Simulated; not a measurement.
# KF3Co, a composed functional: a self-consistent calculation at fixed positions

Program: an electronic-structure code (development build), plane waves with its own PAW datasets. The cell matches entry 2310428 of the Crystallography Open Database, at 1.008 times its volume per atom.

## Input

Lengths are in Å, energies in eV and positions fractional. Keys for the starting density, mixing and convergence are left out.

```yaml
crystal:
  lattice:
    - [4.082377, 0.0, 0.0]
    - [0.0, 4.082377, 0.0]
    - [0.0, 0.0, 4.082377]
  atoms:
    - { symbol: K, position: [0.0, 0.0, 0.0] }
    - { symbol: F, position: [0.0, 0.5, 0.5] }
    - { symbol: F, position: [0.5, 0.0, 0.5] }
    - { symbol: F, position: [0.5, 0.5, 0.0] }
    - { symbol: Co, position: [0.5, 0.5, 0.5], spin: 3.0 }
kpoints:
  mp_grid: { grid: [5, 5, 5], shift: [0, 0, 0] }
magnetization:
  spin_polarized: true
scf:
  occupations: { method: fermi_dirac }
hamiltonian:
  pseudopotentials: { kind: paw }
  xc:
    exchange: pbe
    correlation: pbe
    exx: { coeff: 0.278, omega: 0.148 }
basis:
  ecutwfc: 420
```

## Result

- Free energy: -9092.3042 eV per cell, -1818.4608 eV per atom (its zero depends on the PAW datasets)
- Energy extrapolated to zero smearing: -9092.3042 eV per cell
- Valence electrons: 47
- k-points at the start of the run: 10
- Spin: collinear
- Total spin moment of the cell: about 3.0 μB

Electrons near each atom are the smooth valence density's integral over a sphere (radii in Å: K 1.40, F 0.96, Co 1.39). The spheres may overlap, only waves up to 11 Å⁻¹ are summed, and the values aren't ionic charges. The spin moments are the program's own, from other spheres that don't overlap.

| Atom | Electrons | Spin moment, μB |
|---|---|---|
| K 1 | 7.81 | 0.00 |
| F 2 | 6.77 | 0.05 |
| F 3 | 6.77 | 0.05 |
| F 4 | 6.77 | 0.05 |
| Co 5 | 16.40 | 2.67 |

Long-wave Fourier components of the smooth valence density, as its integral over the cell times exp(-iG·r), in electrons:

| h k l | d, Å | Re | Im |
|---|---|---|---|
| 0 0 1 | 4.082 | -13.9 | 0.00 |
| 0 1 0 | 4.082 | -13.9 | 0.00 |
| 1 0 0 | 4.082 | -13.9 | 0.00 |
| 0 1 1 | 2.887 | 11.6 | 0.00 |
| 0 1 -1 | 2.887 | 11.6 | 0.00 |
| 1 0 1 | 2.887 | 11.6 | 0.00 |
| 1 0 -1 | 2.887 | 11.6 | 0.00 |
| 1 1 0 | 2.887 | 11.6 | 0.00 |
| 1 -1 0 | 2.887 | 11.6 | 0.00 |
| 1 1 1 | 2.357 | 7.12 | 0.00 |
| 1 1 -1 | 2.357 | 7.12 | 0.00 |
| 1 -1 1 | 2.357 | 7.12 | 0.00 |
| 1 -1 -1 | 2.357 | 7.08 | 0.00 |
| 0 0 2 | 2.041 | 25.2 | 0.00 |

This state isn't known to be the ground state.
